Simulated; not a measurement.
# O4K4Ag4, r2SCAN: a self-consistent calculation at fixed positions

Program: an electronic-structure code (development build), plane waves with its own PAW datasets. The cell is strained, with displaced atoms. It was generated, and needn't be a real material.

## Input

Lengths are in Å, energies in eV and positions fractional. Keys for the starting density, mixing and convergence are left out.

```yaml
crystal:
  lattice:
    - [0.013505, -0.018441, 5.388282]
    - [4.915046, -4.912401, 2.723187]
    - [4.91245, 4.923309, -2.698629]
  atoms:
    - { symbol: O, position: [0.010528, 0.292456, 0.289085] }
    - { symbol: O, position: [0.285081, 0.71554, 0.302329] }
    - { symbol: O, position: [0.004125, 0.692855, 0.699976] }
    - { symbol: O, position: [0.68251, 0.302089, 0.709935] }
    - { symbol: K, position: [0.494553, 0.680129, 0.668423] }
    - { symbol: K, position: [0.164152, 0.336233, 0.683579] }
    - { symbol: K, position: [0.505395, 0.317129, 0.320664] }
    - { symbol: K, position: [0.80248, 0.676383, 0.317872] }
    - { symbol: Ag, position: [0.157455, 0.005741, 0.318075] }
    - { symbol: Ag, position: [0.160564, 0.700547, 0.009792] }
    - { symbol: Ag, position: [0.839523, 0.009007, 0.717032] }
    - { symbol: Ag, position: [0.846211, 0.29664, 0.008589] }
kpoints:
  mp_grid: { grid: [4, 3, 3], shift: [0.0, 0.5, 0.0] }
magnetization:
  spin_polarized: false
scf:
  occupations: { method: fermi_dirac, width: 0.1182 }
  lower_state_search: "off"
hamiltonian:
  pseudopotentials: { kind: paw }
  xc: r2scan
basis:
  ecutwfc: 500
```

## Result

- Free energy: -38859.8943 eV per cell, -3238.3245 eV per atom (its zero depends on the PAW datasets)
- Energy extrapolated to zero smearing: -38859.8942 eV per cell
- Valence electrons: 136
- k-points at the start of the run: 19
- Spin: not polarised

Electrons near each atom are the smooth valence density's integral over a sphere (radii in Å: O 0.95, K 1.40, Ag 1.40). The spheres may overlap, only waves up to 11 Å⁻¹ are summed, and the values aren't ionic charges.

| Atom | Electrons |
|---|---|
| O 1 | 5.69 |
| O 2 | 5.65 |
| O 3 | 5.58 |
| O 4 | 5.63 |
| K 5 | 7.90 |
| K 6 | 7.91 |
| K 7 | 7.88 |
| K 8 | 7.89 |
| Ag 9 | 18.30 |
| Ag 10 | 18.15 |
| Ag 11 | 18.13 |
| Ag 12 | 18.31 |

Long-wave Fourier components of the smooth valence density, as the integral over the cell of the density times exp(-iG·r), in electrons:

| h k l | d, Å | Re | Im |
|---|---|---|---|
| 0 0 1 | 6.953 | 3.74 | -0.94 |
| 0 1 0 | 6.938 | 3.61 | -1.42 |
| 0 1 1 | 4.914 | -11.9 | -0.81 |
| 0 1 -1 | 4.909 | -12.8 | -1.08 |
| 1 1 -1 | 4.737 | 41.0 | 2.55 |
| 1 1 0 | 4.735 | 37.6 | -1.19 |
| 1 0 -1 | 4.715 | 37.9 | 3.12 |
| 1 0 0 | 4.710 | 34.4 | -0.49 |
| 0 0 2 | 3.477 | -24.9 | 1.33 |
| 0 2 0 | 3.469 | -25.1 | -2.45 |
| 1 2 -1 | 3.416 | -9.87 | -1.09 |
| 1 2 0 | 3.416 | -6.99 | -1.23 |
| 1 1 -2 | 3.412 | -6.51 | -3.62 |
| 1 1 1 | 3.409 | -9.48 | 2.88 |

This state isn't known to be the ground state.
